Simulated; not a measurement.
# Al5Sb3Cr2B2, r2SCAN: a self-consistent calculation at fixed positions

Program: an electronic-structure code (development build), plane waves with its own PAW datasets. The cell is a stack of two films. It was generated, and needn't be a real material.

## Input

Lengths are in Å, energies in eV and positions fractional. Keys for the starting density, mixing and convergence are left out.

```yaml
crystal:
  lattice:
    - [3.488655, -0.091515, -0.139165]
    - [1.0602, -3.207045, -0.092811]
    - [-0.693628, 0.294734, 17.18791]
  atoms:
    - { symbol: Al, position: [0.033132, 0.139446, 0.059223] }
    - { symbol: Al, position: [0.395795, 0.508599, 0.271137] }
    - { symbol: Al, position: [0.751662, 0.840956, 0.482496] }
    - { symbol: Sb, position: [0.724465, 0.794441, 0.166081] }
    - { symbol: Sb, position: [0.093849, 0.134455, 0.382179] }
    - { symbol: Sb, position: [0.402723, 0.49629, 0.595284] }
    - { symbol: Cr, position: [0.01881, 0.86266, 0.893187] }
    - { symbol: Cr, position: [0.974989, 0.379534, 0.778613] }
    - { symbol: Al, position: [0.477585, 0.833757, 0.708029] }
    - { symbol: Al, position: [0.515907, 0.360702, 0.96818] }
    - { symbol: B, position: [0.44056, 0.370235, 0.85286] }
    - { symbol: B, position: [0.467271, 0.874021, 0.812623] }
kpoints:
  mp_grid: { grid: [6, 6, 1], shift: [0.5, 0.5, 0.5] }
magnetization:
  spin_polarized: false
scf:
  occupations: { method: gaussian, width: 0.0891 }
  lower_state_search: "off"
hamiltonian:
  pseudopotentials: { kind: paw }
  xc: r2scan
basis:
  ecutwfc: 500
```

## Result

- Free energy: -29269.7489 eV per cell, -2439.1457 eV per atom (its zero depends on the PAW datasets)
- Energy extrapolated to zero smearing: -29269.7369 eV per cell
- Valence electrons: 94
- k-points at the start of the run: 18
- Spin: not polarised

Electrons near each atom are the smooth valence density's integral over a sphere (radii in Å: Al 1.40, Sb 1.40, Cr 1.40, B 1.15). The spheres may overlap, only waves up to 11 Å⁻¹ are summed, and the values aren't ionic charges.

| Atom | Electrons |
|---|---|
| Al 1 | 2.24 |
| Al 2 | 2.11 |
| Al 3 | 2.13 |
| Sb 4 | 13.31 |
| Sb 5 | 13.33 |
| Sb 6 | 13.34 |
| Cr 7 | 14.03 |
| Cr 8 | 14.20 |
| Al 9 | 3.16 |
| Al 10 | 2.76 |
| B 11 | 3.52 |
| B 12 | 3.53 |

Long-wave Fourier components of the smooth valence density, as its integral over the cell times exp(-iG·r), in electrons:

| h k l | d, Å | Re | Im |
|---|---|---|---|
| 0 0 1 | 17.140 | 2.08 | 12.0 |
| 0 0 2 | 8.570 | -10.6 | 10.2 |
| 0 0 3 | 5.713 | -15.6 | 1.75 |
| 0 0 4 | 4.285 | -24.4 | -0.87 |
| 0 0 5 | 3.428 | 20.7 | 16.3 |
| 1 0 0 | 3.278 | 13.9 | -1.82 |
| 1 0 -1 | 3.260 | 0.62 | 7.19 |
| 1 0 1 | 3.182 | 15.0 | 15.4 |
| 0 1 0 | 3.177 | -1.31 | 2.64 |
| 0 1 -1 | 3.141 | 3.05 | 26.3 |
| 1 0 -2 | 3.131 | -15.1 | -33.0 |
| 0 1 1 | 3.107 | 11.8 | -1.28 |
| 0 1 -2 | 3.009 | -5.72 | -13.3 |
| 1 0 2 | 2.997 | 3.15 | 18.0 |

This state isn't known to be the ground state.
